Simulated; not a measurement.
# O6WBa3, PBE: a self-consistent calculation at fixed positions

Program: an electronic-structure code (development build), plane waves with its own PAW datasets. The system is an isolated atom, molecule or cluster in a periodic box.

## Input

Lengths are in Å, energies in eV and positions fractional. Keys for the starting density, mixing and convergence are left out.

```yaml
crystal:
  lattice:
    - [13.444753, 0.0, 0.0]
    - [0.0, 12.949374, 0.0]
    - [0.0, 0.0, 13.87778]
  atoms:
    - { symbol: O, position: [0.478736166, 0.449069125, 0.506630982] }
    - { symbol: W, position: [0.414928109, 0.555543166, 0.55233957] }
    - { symbol: O, position: [0.329696066, 0.560289724, 0.461637792] }
    - { symbol: O, position: [0.490087468, 0.643055835, 0.490265856] }
    - { symbol: O, position: [0.334539307, 0.657691399, 0.607751062] }
    - { symbol: O, position: [0.338312086, 0.456621057, 0.625133222] }
    - { symbol: O, position: [0.503028954, 0.555179605, 0.658310192] }
    - { symbol: Ba, position: [0.502877041, 0.342308601, 0.680591411] }
    - { symbol: Ba, position: [0.670303934, 0.546911009, 0.52833518] }
    - { symbol: Ba, position: [0.478730062, 0.533993331, 0.319408589] }
kpoints:
  mp_grid: { grid: [1, 1, 1], shift: [0.0, 0.0, 0.0] }
magnetization:
  spin_polarized: false
scf:
  occupations: { method: fermi_dirac }
  lower_state_search: "off"
hamiltonian:
  pseudopotentials: { kind: paw }
  xc: pbe
basis:
  ecutwfc: 420
```

## Result

- Free energy: -31633.4495 eV per cell, -3163.3450 eV per atom (its zero depends on the PAW datasets)
- Energy extrapolated to zero smearing: -31633.2530 eV per cell
- Valence electrons: 80
- k-points at the start of the run: 1
- Spin: not polarised

Electrons near each atom are the smooth valence density's integral over a sphere (radii in Å: O 0.95, W 1.40, Ba 1.40). The spheres may overlap, only waves up to 11 Å⁻¹ are summed, and the values aren't ionic charges.

| Atom | Electrons |
|---|---|
| O 1 | 5.83 |
| W 2 | 15.10 |
| O 3 | 5.80 |
| O 4 | 5.81 |
| O 5 | 5.53 |
| O 6 | 5.57 |
| O 7 | 5.65 |
| Ba 8 | 7.32 |
| Ba 9 | 7.32 |
| Ba 10 | 7.32 |

Long-wave Fourier components of the smooth valence density, as its integral over the cell times exp(-iG·r), in electrons:

| h k l | d, Å | Re | Im |
|---|---|---|---|
| 0 0 1 | 13.878 | -60.1 | 17.8 |
| 1 0 0 | 13.445 | -61.2 | -17.0 |
| 0 1 0 | 12.949 | -65.2 | 12.4 |
| 1 0 1 | 9.656 | 50.0 | 0.52 |
| 1 0 -1 | 9.656 | 39.1 | 26.3 |
| 0 1 1 | 9.468 | 52.8 | -25.0 |
| 0 1 -1 | 9.468 | 46.6 | -1.33 |
| 1 1 0 | 9.327 | 55.0 | 6.11 |
| 1 -1 0 | 9.327 | 44.0 | 21.2 |
| 1 1 1 | 7.741 | -48.8 | 7.74 |
| 1 1 -1 | 7.741 | -33.4 | -11.8 |
| 1 -1 1 | 7.741 | -32.0 | -12.7 |
| 1 -1 -1 | 7.741 | -32.1 | -26.2 |
| 0 0 2 | 6.939 | 22.6 | -23.8 |

This state isn't known to be the ground state.
